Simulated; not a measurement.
# O2HgCs2, r2SCAN: a self-consistent calculation at fixed positions

Program: an electronic-structure code (development build), plane waves with its own PAW datasets. The cell is disordered. It was generated, and needn't be a real material.

## Input

Lengths are in Å, energies in eV and positions fractional. Keys for the starting density, mixing and convergence are left out.

```yaml
crystal:
  lattice:
    - [6.034082, -0.992006, -0.468846]
    - [0.172499, 4.917602, -0.845769]
    - [-0.338519, -0.074808, 4.817755]
  atoms:
    - { symbol: O, position: [0.248629, 0.302962, 0.715143] }
    - { symbol: O, position: [0.804731, 0.428566, 0.858883] }
    - { symbol: Hg, position: [0.071321, 0.156207, 0.042466] }
    - { symbol: Cs, position: [0.53925, 0.951706, 0.932818] }
    - { symbol: Cs, position: [0.96942, 0.70114, 0.448759] }
kpoints:
  mp_grid: { grid: [3, 4, 4], shift: [0.5, 0.0, 0.0] }
magnetization:
  spin_polarized: false
scf:
  occupations: { method: methfessel_paxton, width: 0.0255 }
  lower_state_search: "off"
hamiltonian:
  pseudopotentials: { kind: paw }
  xc: r2scan
basis:
  ecutwfc: 500
```

## Result

- Free energy: -26333.1998 eV per cell, -5266.6400 eV per atom (its zero depends on the PAW datasets)
- Energy extrapolated to zero smearing: -26333.1998 eV per cell
- Valence electrons: 50
- k-points at the start of the run: 26
- Spin: not polarised

Electrons near each atom are the smooth valence density's integral over a sphere (radii in Å: O 0.95, Hg 1.40, Cs 1.40). The spheres may overlap, only waves up to 11 Å⁻¹ are summed, and the values aren't ionic charges.

| Atom | Electrons |
|---|---|
| O 1 | 5.43 |
| O 2 | 5.45 |
| Hg 3 | 18.53 |
| Cs 4 | 6.72 |
| Cs 5 | 6.72 |

Long-wave Fourier components of the smooth valence density, as the integral over the cell of the density times exp(-iG·r), in electrons:

| h k l | d, Å | Re | Im |
|---|---|---|---|
| 1 0 0 | 6.008 | 17.9 | -5.02 |
| 0 1 0 | 4.855 | 5.90 | -14.3 |
| 0 0 1 | 4.678 | 17.8 | 6.06 |
| 1 -1 0 | 4.071 | 9.75 | 3.36 |
| 1 0 -1 | 4.034 | 6.24 | 3.83 |
| 0 1 -1 | 3.780 | 6.24 | -9.34 |
| 1 1 0 | 3.537 | -8.00 | -14.0 |
| 1 0 1 | 3.423 | 5.54 | -6.27 |
| 1 1 -1 | 3.235 | 1.83 | -13.7 |
| 1 -1 1 | 3.165 | 6.57 | 6.30 |
| 0 1 1 | 3.068 | 11.6 | -17.4 |
| 2 0 0 | 3.004 | 5.25 | -7.25 |
| 1 -1 -1 | 2.985 | 4.33 | 10.1 |
| 2 0 -1 | 2.746 | 9.31 | -0.51 |

This state isn't known to be the ground state.
